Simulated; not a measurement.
# BHoRh3, r2SCAN: a self-consistent calculation at fixed positions

Program: an electronic-structure code (development build), plane waves with its own PAW datasets. The cell is a known structure type with other elements put in, at an estimated volume. It was generated, and needn't be a real material.

## Input

Lengths are in Å, energies in eV and positions fractional. Keys for the starting density, mixing and convergence are left out.

```yaml
crystal:
  lattice:
    - [4.174546, 0.0, 0.0]
    - [0.0, 4.174546, 0.0]
    - [0.0, 0.0, 4.174546]
  atoms:
    - { symbol: B, position: [0.5, 0.5, 0.5] }
    - { symbol: Ho, position: [0.0, 0.0, 0.0] }
    - { symbol: Rh, position: [0.0, 0.5, 0.5] }
    - { symbol: Rh, position: [0.5, 0.0, 0.5] }
    - { symbol: Rh, position: [0.5, 0.5, 0.0] }
kpoints:
  mp_grid: { grid: [4, 4, 4], shift: [0.5, 0.5, 0.5] }
magnetization:
  spin_polarized: false
scf:
  occupations: { method: cold, width: 0.0985 }
  lower_state_search: "off"
hamiltonian:
  pseudopotentials: { kind: paw }
  xc: r2scan
basis:
  ecutwfc: 500
```

## Result

- Free energy: -30733.1568 eV per cell, -6146.6314 eV per atom (its zero depends on the PAW datasets)
- Energy extrapolated to zero smearing: -30733.1393 eV per cell
- Valence electrons: 75
- k-points at the start of the run: 4
- Spin: not polarised

Electrons near each atom are the smooth valence density's integral over a sphere (radii in Å: B 1.15, Ho 1.40, Rh 1.40). The spheres may overlap, only waves up to 11 Å⁻¹ are summed, and the values aren't ionic charges.

| Atom | Electrons |
|---|---|
| B 1 | 3.46 |
| Ho 2 | 19.01 |
| Rh 3 | 16.50 |
| Rh 4 | 16.50 |
| Rh 5 | 16.50 |

Long-wave Fourier components of the smooth valence density, as its integral over the cell times exp(-iG·r), in electrons:

| h k l | d, Å | Re | Im |
|---|---|---|---|
| 0 0 1 | 4.175 | 1.04 | 0.00 |
| 0 1 0 | 4.175 | 1.04 | 0.00 |
| 1 0 0 | 4.175 | 1.04 | 0.00 |
| 0 1 1 | 2.952 | 4.07 | 0.00 |
| 0 1 -1 | 2.952 | 4.07 | 0.00 |
| 1 0 1 | 2.952 | 4.07 | 0.00 |
| 1 0 -1 | 2.952 | 4.07 | 0.00 |
| 1 1 0 | 2.952 | 4.07 | 0.00 |
| 1 -1 0 | 2.952 | 4.07 | 0.00 |
| 1 1 1 | 2.410 | 36.2 | 0.00 |
| 1 1 -1 | 2.410 | 36.2 | 0.00 |
| 1 -1 1 | 2.410 | 36.2 | 0.00 |
| 1 -1 -1 | 2.410 | 36.2 | 0.00 |
| 0 0 2 | 2.087 | 31.7 | 0.00 |

A later search on this cell and these settings reached a state 102 meV per atom lower, so the state above isn't the ground state.
